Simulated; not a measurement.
# FeF6Rb2K, LDA +U: a self-consistent calculation at fixed positions

Program: an electronic-structure code (development build), plane waves with its own PAW datasets. The cell is strained, with displaced atoms. It was generated, and needn't be a real material.

## Input

Lengths are in Å, energies in eV and positions fractional. Keys for the starting density, mixing and convergence are left out.

```yaml
crystal:
  lattice:
    - [-0.005082, 4.350093, 4.348169]
    - [4.345922, -0.005687, 4.348773]
    - [4.345573, 4.350348, -0.005338]
  atoms:
    - { symbol: Fe, position: [0.002079, 0.02473, 0.964042] }
    - { symbol: F, position: [0.790579, 0.233457, 0.238903] }
    - { symbol: F, position: [0.209796, 0.733908, 0.239356] }
    - { symbol: F, position: [0.202259, 0.784955, 0.773199] }
    - { symbol: F, position: [0.799818, 0.213734, 0.760966] }
    - { symbol: F, position: [0.23716, 0.231547, 0.780888] }
    - { symbol: F, position: [0.779333, 0.823676, 0.180498] }
    - { symbol: Rb, position: [0.246709, 0.238463, 0.22775] }
    - { symbol: Rb, position: [0.736139, 0.740634, 0.794682] }
    - { symbol: K, position: [0.511838, 0.481705, 0.535864] }
kpoints:
  mp_grid: { grid: [4, 4, 4], shift: [0.5, 0.5, 0.5] }
magnetization:
  spin_polarized: true
scf:
  occupations: { method: gaussian, width: 0.0145 }
hamiltonian:
  pseudopotentials: { kind: paw }
  xc: lda
  hubbard:
    projectors: all-electron-ortho-atomic
    sites:
      - { species: Fe, l: d, u_eff: 3.32 }
      - { species: F, l: p, u_eff: 0.0 }
    v: [{ species: [Fe, F], l: [d, p], v: 0.23, r_cut: 2.12 }]
basis:
  ecutwfc: 420
```

## Result

- Free energy: -17027.4735 eV per cell, -1702.7473 eV per atom (its zero depends on the PAW datasets)
- Energy extrapolated to zero smearing: -17027.4735 eV per cell
- Valence electrons: 85
- k-points at the start of the run: 32
- Spin: collinear
- Total spin moment of the cell: about 5.0 μB

Electrons near each atom are the smooth valence density's integral over a sphere (radii in Å: Fe 1.40, F 0.96, Rb 1.40, K 1.40). The spheres may overlap, only waves up to 11 Å⁻¹ are summed, and the values aren't ionic charges. The spin moments are the program's own, from other spheres that don't overlap.

| Atom | Electrons | Spin moment, μB |
|---|---|---|
| Fe 1 | 16.37 | 3.75 |
| F 2 | 6.67 | 0.07 |
| F 3 | 6.65 | 0.07 |
| F 4 | 6.71 | 0.12 |
| F 5 | 6.76 | 0.14 |
| F 6 | 6.70 | 0.10 |
| F 7 | 6.71 | 0.12 |
| Rb 8 | 7.45 | 0.00 |
| Rb 9 | 7.44 | 0.00 |
| K 10 | 8.05 | 0.01 |

Long-wave Fourier components of the smooth valence density, as its integral over the cell times exp(-iG·r), in electrons:

| h k l | d, Å | Re | Im |
|---|---|---|---|
| 0 1 0 | 5.027 | 13.1 | -3.46 |
| 0 0 1 | 5.026 | 15.4 | 4.67 |
| 1 0 0 | 5.026 | 15.1 | 0.15 |
| 1 1 1 | 5.018 | 9.17 | 2.18 |
| 1 0 1 | 4.353 | 20.3 | 2.02 |
| 1 1 0 | 4.351 | 21.2 | 0.51 |
| 0 1 1 | 4.348 | 20.8 | 2.82 |
| 0 1 -1 | 3.079 | 15.1 | -0.69 |
| 1 -1 0 | 3.078 | 15.4 | 3.09 |
| 1 0 -1 | 3.077 | 15.0 | -0.05 |
| 2 1 1 | 3.075 | 15.3 | 0.19 |
| 1 1 2 | 3.075 | 13.0 | 0.94 |
| 1 2 1 | 3.074 | 14.3 | 6.99 |
| 1 -1 1 | 2.626 | 10.4 | 7.47 |

This state isn't known to be the ground state.
